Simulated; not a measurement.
# Ba2Co2S6, PBE: a self-consistent calculation at fixed positions

Program: an electronic-structure code (development build), plane waves with its own PAW datasets. The cell is a known structure type with other elements put in, at an estimated volume. It was generated, and needn't be a real material.

## Input

Lengths are in Å, energies in eV and positions fractional. Keys for the starting density, mixing and convergence are left out.

```yaml
crystal:
  lattice:
    - [3.33238, 5.664731, 0.0]
    - [3.33238, -5.664731, 0.0]
    - [0.0, 0.0, -5.522799]
  atoms:
    - { symbol: Ba, position: [0.3363, 0.6637, 0.75] }
    - { symbol: Ba, position: [0.6637, 0.3363, 0.25] }
    - { symbol: Co, position: [0.988, 0.988, 0.0], spin: 3.0 }
    - { symbol: Co, position: [0.012, 0.012, 0.5], spin: 3.0 }
    - { symbol: S, position: [0.8303, 0.1697, 0.75] }
    - { symbol: S, position: [0.1697, 0.8303, 0.25] }
    - { symbol: S, position: [0.3277, 0.1607, 0.7387] }
    - { symbol: S, position: [0.6723, 0.8393, 0.2387] }
    - { symbol: S, position: [0.1607, 0.3277, 0.2613] }
    - { symbol: S, position: [0.8393, 0.6723, 0.7613] }
kpoints:
  mp_grid: { grid: [3, 3, 3], shift: [0.5, 0.5, 0.5] }
magnetization:
  spin_polarized: true
scf:
  occupations: { method: fermi_dirac }
hamiltonian:
  pseudopotentials: { kind: paw }
  xc: pbe
basis:
  ecutwfc: 420
```

## Result

- Free energy: -27573.0581 eV per cell, -2757.3058 eV per atom (its zero depends on the PAW datasets)
- Energy extrapolated to zero smearing: -27572.9025 eV per cell
- Valence electrons: 90
- k-points at the start of the run: 8
- Spin: collinear
- Total spin moment of the cell: about 1.6 μB

Electrons near each atom are the smooth valence density's integral over a sphere (radii in Å: Ba 1.40, Co 1.39, S 1.32). The spheres may overlap, only waves up to 11 Å⁻¹ are summed, and the values aren't ionic charges. The spin moments are the program's own, from other spheres that don't overlap.

| Atom | Electrons | Spin moment, μB |
|---|---|---|
| Ba 1 | 7.33 | 0.01 |
| Ba 2 | 7.33 | 0.01 |
| Co 3 | 16.93 | 0.56 |
| Co 4 | 16.93 | 0.56 |
| S 5 | 5.26 | 0.05 |
| S 6 | 5.26 | 0.05 |
| S 7 | 5.30 | 0.04 |
| S 8 | 5.30 | 0.04 |
| S 9 | 5.30 | 0.04 |
| S 10 | 5.30 | 0.04 |

Long-wave Fourier components of the smooth valence density, as its integral over the cell times exp(-iG·r), in electrons:

| h k l | d, Å | Re | Im |
|---|---|---|---|
| 0 1 0 | 5.745 | 28.7 | 0.00 |
| 1 0 0 | 5.745 | 28.7 | 0.00 |
| 1 -1 0 | 5.665 | 28.7 | 0.00 |
| 0 1 1 | 3.981 | -2.50 | 3.07 |
| 0 1 -1 | 3.981 | 2.50 | 3.07 |
| 1 0 1 | 3.981 | 2.50 | 3.07 |
| 1 0 -1 | 3.981 | -2.50 | 3.07 |
| 1 -1 1 | 3.954 | -2.40 | 0.00 |
| 1 -1 -1 | 3.954 | 2.40 | 0.00 |
| 1 1 0 | 3.332 | 27.7 | 0.00 |
| 1 -2 0 | 3.286 | 27.7 | 0.00 |
| 2 -1 0 | 3.286 | 27.7 | 0.00 |
| 0 2 0 | 2.872 | 13.9 | 0.00 |
| 2 0 0 | 2.872 | 13.9 | 0.00 |

This state isn't known to be the ground state.
